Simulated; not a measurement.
# Zn5V4, PBE: a self-consistent calculation at fixed positions

Program: an electronic-structure code (development build), plane waves with its own PAW datasets. The cell is strained, with displaced atoms. It was generated, and needn't be a real material.

## Input

Lengths are in Å, energies in eV and positions fractional. Keys for the starting density, mixing and convergence are left out.

```yaml
crystal:
  lattice:
    - [0.022118, 0.052543, 3.233224]
    - [4.394684, -4.402842, 1.574569]
    - [4.504309, 4.534584, -1.513444]
  atoms:
    - { symbol: Zn, position: [0.44193, 0.990316, 0.690606] }
    - { symbol: Zn, position: [0.349539, 0.371918, 0.999357] }
    - { symbol: Zn, position: [0.653781, 0.011196, 0.362256] }
    - { symbol: Zn, position: [0.626382, 0.648409, 0.994299] }
    - { symbol: V, position: [0.020785, 0.347426, 0.360149] }
    - { symbol: V, position: [0.307362, 0.640851, 0.319985] }
    - { symbol: V, position: [0.972455, 0.666516, 0.654532] }
    - { symbol: V, position: [0.665827, 0.357176, 0.65493] }
    - { symbol: Zn, position: [0.989167, 0.004398, 0.972491] }
kpoints:
  mp_grid: { grid: [6, 3, 3], shift: [0.0, 0.0, 0.5] }
magnetization:
  spin_polarized: false
scf:
  occupations: { method: fermi_dirac }
  lower_state_search: "off"
hamiltonian:
  pseudopotentials: { kind: paw }
  xc: pbe
basis:
  ecutwfc: 420
```

## Result

- Free energy: -28243.8458 eV per cell, -3138.2051 eV per atom (its zero depends on the PAW datasets)
- Energy extrapolated to zero smearing: -28243.7365 eV per cell
- Valence electrons: 112
- k-points at the start of the run: 28
- Spin: not polarised

Electrons near each atom are the smooth valence density's integral over a sphere (radii in Å: Zn 1.40, V 1.40). The spheres may overlap, only waves up to 11 Å⁻¹ are summed, and the values aren't ionic charges.

| Atom | Electrons |
|---|---|
| Zn 1 | 11.65 |
| Zn 2 | 11.62 |
| Zn 3 | 11.40 |
| Zn 4 | 11.69 |
| V 5 | 12.45 |
| V 6 | 12.36 |
| V 7 | 12.35 |
| V 8 | 12.40 |
| Zn 9 | 11.36 |

Long-wave Fourier components of the smooth valence density, as the integral over the cell of the density times exp(-iG·r), in electrons:

| h k l | d, Å | Re | Im |
|---|---|---|---|
| 0 0 1 | 6.415 | -3.98 | 3.91 |
| 0 1 0 | 6.231 | -8.48 | 0.95 |
| 0 1 -1 | 4.492 | 1.45 | -1.80 |
| 0 1 1 | 4.448 | -1.17 | 6.37 |
| 0 0 2 | 3.208 | 4.42 | 5.42 |
| 0 2 0 | 3.115 | 12.3 | 0.33 |
| 1 0 0 | 3.072 | -5.93 | 3.51 |
| 1 1 0 | 3.050 | -1.28 | 5.89 |
| 1 0 -1 | 3.025 | 4.37 | -1.64 |
| 1 1 -1 | 3.010 | 7.34 | -0.39 |
| 0 1 -2 | 2.863 | -5.71 | -7.71 |
| 0 1 2 | 2.841 | 0.07 | 2.04 |
| 0 2 -1 | 2.813 | 6.20 | -3.11 |
| 0 2 1 | 2.792 | -0.77 | -0.21 |

This state isn't known to be the ground state.
